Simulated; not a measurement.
# Al2CdS4, PBE: a self-consistent calculation at fixed positions

Program: an electronic-structure code (development build), plane waves with its own PAW datasets. The cell is a known structure type with other elements put in, then strained and with its atoms displaced. It was generated, and needn't be a real material.

## Input

Lengths are in Å, energies in eV and positions fractional. Keys for the starting density, mixing and convergence are left out.

```yaml
crystal:
  lattice:
    - [0.024102, 5.53443, -0.003723]
    - [5.511833, 0.024102, -0.009683]
    - [2.777019, 2.782746, -5.14643]
  atoms:
    - { symbol: Al, position: [0.516716, 0.476814, 0.998948] }
    - { symbol: Cd, position: [0.980418, 0.011936, 0.033269] }
    - { symbol: Al, position: [0.801318, 0.268509, 0.442562] }
    - { symbol: S, position: [0.414768, 0.383278, 0.754649] }
    - { symbol: S, position: [0.545716, 0.047653, 0.329267] }
    - { symbol: S, position: [0.83913, 0.863662, 0.760552] }
    - { symbol: S, position: [0.190301, 0.576238, 0.278178] }
kpoints:
  mp_grid: { grid: [4, 4, 4], shift: [0.0, 0.5, 0.5] }
magnetization:
  spin_polarized: false
scf:
  occupations: { method: fermi_dirac }
  lower_state_search: "off"
hamiltonian:
  pseudopotentials: { kind: paw }
  xc: pbe
basis:
  ecutwfc: 420
```

## Result

- Free energy: -12943.2340 eV per cell, -1849.0334 eV per atom (its zero depends on the PAW datasets)
- Energy extrapolated to zero smearing: -12943.2340 eV per cell
- Valence electrons: 50
- k-points at the start of the run: 32
- Spin: not polarised

Electrons near each atom are the smooth valence density's integral over a sphere (radii in Å: Al 1.40, Cd 1.40, S 1.32). The spheres may overlap, only waves up to 11 Å⁻¹ are summed, and the values aren't ionic charges.

| Atom | Electrons |
|---|---|
| Al 1 | 2.59 |
| Cd 2 | 18.74 |
| Al 3 | 2.11 |
| S 4 | 5.44 |
| S 5 | 5.32 |
| S 6 | 5.43 |
| S 7 | 5.41 |

Long-wave Fourier components of the smooth valence density, as its integral over the cell times exp(-iG·r), in electrons:

| h k l | d, Å | Re | Im |
|---|---|---|---|
| 0 0 1 | 5.140 | 14.3 | -3.32 |
| 1 0 1 | 4.876 | 12.6 | -1.80 |
| 1 0 0 | 4.870 | 11.5 | 2.17 |
| 0 1 1 | 4.865 | 13.5 | -3.36 |
| 0 1 0 | 4.850 | 15.1 | -1.74 |
| 1 1 1 | 3.922 | 15.1 | -1.28 |
| 1 -1 0 | 3.888 | 15.9 | 5.31 |
| 1 1 2 | 3.123 | 12.0 | -15.8 |
| 1 1 0 | 3.113 | 12.7 | 10.6 |
| 1 -1 -1 | 3.103 | 13.5 | -5.30 |
| 1 -1 1 | 3.099 | 18.6 | 9.57 |
| 1 0 2 | 2.915 | 13.3 | -4.23 |
| 0 1 2 | 2.915 | 12.6 | -6.14 |
| 1 0 -1 | 2.912 | 15.2 | 3.92 |

This state isn't known to be the ground state.
